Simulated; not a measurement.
# Ag2O2NiSe4TiZr, r2SCAN: a self-consistent calculation at fixed positions

Program: an electronic-structure code (development build), plane waves with its own PAW datasets. The cell is a stack of two films. It was generated, and needn't be a real material.

## Input

Lengths are in Å, energies in eV and positions fractional. Keys for the starting density, mixing and convergence are left out.

```yaml
crystal:
  lattice:
    - [3.34399, 0.088719, 0.068507]
    - [-0.547891, 6.807204, 0.188357]
    - [0.189184, 0.259225, 9.400863]
  atoms:
    - { symbol: Ag, position: [0.688403, 0.359971, 0.246977] }
    - { symbol: Ag, position: [0.82019, 0.642912, 0.087089] }
    - { symbol: O, position: [0.441828, 0.86951, 0.21319] }
    - { symbol: O, position: [0.03317, 0.145738, 0.144795] }
    - { symbol: Ni, position: [0.490215, 0.005279, 0.022647] }
    - { symbol: Se, position: [0.153129, 0.006893, 0.772366] }
    - { symbol: Se, position: [0.15396, 0.344802, 0.449689] }
    - { symbol: Ti, position: [0.156903, 0.660451, 0.619106] }
    - { symbol: Se, position: [0.64203, 0.513419, 0.764421] }
    - { symbol: Se, position: [0.621477, 0.851262, 0.450856] }
    - { symbol: Zr, position: [0.711336, 0.164333, 0.625018] }
kpoints:
  mp_grid: { grid: [5, 3, 2], shift: [0.0, 0.5, 0.0] }
magnetization:
  spin_polarized: false
scf:
  occupations: { method: fermi_dirac }
  lower_state_search: "off"
hamiltonian:
  pseudopotentials: { kind: paw }
  xc: r2scan
basis:
  ecutwfc: 500
```

## Result

- Free energy: -50799.4165 eV per cell, -4618.1288 eV per atom (its zero depends on the PAW datasets)
- Energy extrapolated to zero smearing: -50799.2991 eV per cell
- Valence electrons: 156
- k-points at the start of the run: 16
- Spin: not polarised

Electrons near each atom are the smooth valence density's integral over a sphere (radii in Å: Ag 1.40, O 0.95, Ni 1.38, Se 1.40, Ti 1.40, Zr 1.40). The spheres may overlap, only waves up to 11 Å⁻¹ are summed, and the values aren't ionic charges.

| Atom | Electrons |
|---|---|
| Ag 1 | 18.18 |
| Ag 2 | 17.94 |
| O 3 | 5.40 |
| O 4 | 5.42 |
| Ni 5 | 17.20 |
| Se 6 | 15.46 |
| Se 7 | 15.38 |
| Ti 8 | 11.04 |
| Se 9 | 15.31 |
| Se 10 | 15.04 |
| Zr 11 | 10.35 |

Long-wave Fourier components of the smooth valence density, as its integral over the cell times exp(-iG·r), in electrons:

| h k l | d, Å | Re | Im |
|---|---|---|---|
| 0 0 1 | 9.384 | -3.55 | -4.06 |
| 0 1 0 | 6.812 | 2.43 | -0.17 |
| 0 1 1 | 5.665 | 4.32 | 15.3 |
| 0 1 -1 | 5.372 | 17.2 | 1.42 |
| 0 0 2 | 4.692 | -3.25 | -22.9 |
| 0 1 2 | 3.969 | 24.5 | 15.5 |
| 0 1 -2 | 3.767 | 7.40 | 11.6 |
| 0 2 0 | 3.406 | 16.0 | 5.29 |
| 1 0 0 | 3.338 | -12.8 | 19.1 |
| 0 2 1 | 3.260 | 50.3 | -1.35 |
| 1 0 1 | 3.190 | 8.47 | 15.9 |
| 0 2 -1 | 3.146 | -0.43 | -48.1 |
| 0 0 3 | 3.128 | -7.99 | -32.8 |
| 1 0 -1 | 3.102 | -22.7 | 3.63 |

This state isn't known to be the ground state.
